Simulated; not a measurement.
# Te2Ho2, PBE +U: a self-consistent calculation at fixed positions

Program: an electronic-structure code (development build), plane waves with its own PAW datasets. The cell is strained, with displaced atoms. It was generated, and needn't be a real material.

## Input

Lengths are in Å, energies in eV and positions fractional. Keys for the starting density, mixing and convergence are left out.

```yaml
crystal:
  lattice:
    - [-3.093438, -0.003257, 3.10217]
    - [3.104027, 0.007831, 3.112759]
    - [0.011088, 6.235304, 0.004574]
  atoms:
    - { symbol: Te, position: [0.983498, 0.942843, 0.458076] }
    - { symbol: Te, position: [0.47404, 0.499816, 0.015019] }
    - { symbol: Ho, position: [0.01278, 0.941503, 0.997134], spin: 4.0 }
    - { symbol: Ho, position: [0.535103, 0.527881, 0.528044], spin: -4.0 }
kpoints:
  mp_grid: { grid: [4, 4, 3], shift: [0.5, 0.0, 0.5] }
magnetization:
  spin_polarized: true
scf:
  occupations: { method: fermi_dirac }
hamiltonian:
  pseudopotentials: { kind: paw }
  xc: pbe
  hubbard:
    projectors: all-electron-ortho-atomic
    sites: [{ species: Ho, l: f, u_eff: 7.1 }]
basis:
  ecutwfc: 420
```

## Result

- Free energy: -36602.5650 eV per cell, -9150.6413 eV per atom (its zero depends on the PAW datasets)
- Energy extrapolated to zero smearing: -36602.5646 eV per cell
- Valence electrons: 74
- k-points at the start of the run: 24
- Spin: collinear
- Total spin moment of the cell: about 0.0 μB

Electrons near each atom are the smooth valence density's integral over a sphere (radii in Å: Te 1.40, Ho 1.40). The spheres may overlap, only waves up to 11 Å⁻¹ are summed, and the values aren't ionic charges. The spin moments are the program's own, from other spheres that don't overlap.

| Atom | Electrons | Spin moment, μB |
|---|---|---|
| Te 1 | 14.36 | 0.01 |
| Te 2 | 14.33 | -0.01 |
| Ho 3 | 19.10 | 3.01 |
| Ho 4 | 19.10 | -3.00 |

Long-wave Fourier components of the smooth valence density, as its integral over the cell times exp(-iG·r), in electrons:

| h k l | d, Å | Re | Im |
|---|---|---|---|
| 0 0 1 | 6.235 | 0.70 | -1.39 |
| 0 1 0 | 4.396 | -1.65 | 13.3 |
| 1 0 0 | 4.381 | 0.46 | 1.59 |
| 0 1 1 | 3.599 | 8.70 | -4.89 |
| 1 0 -1 | 3.587 | 9.06 | -3.22 |
| 0 1 -1 | 3.587 | 7.84 | 3.16 |
| 1 0 1 | 3.582 | 8.20 | -11.5 |
| 0 0 2 | 3.118 | 45.3 | -1.25 |
| 1 1 0 | 3.107 | 44.7 | 4.53 |
| 1 -1 0 | 3.099 | 45.6 | -7.57 |
| 1 1 1 | 2.783 | 3.69 | 5.75 |
| 1 1 -1 | 2.780 | -0.21 | 6.75 |
| 1 -1 -1 | 2.779 | -0.44 | -0.96 |
| 1 -1 1 | 2.771 | -0.92 | -1.99 |

This state isn't known to be the ground state. An open f shell has many self-consistent states, and a run often ends in a higher one.
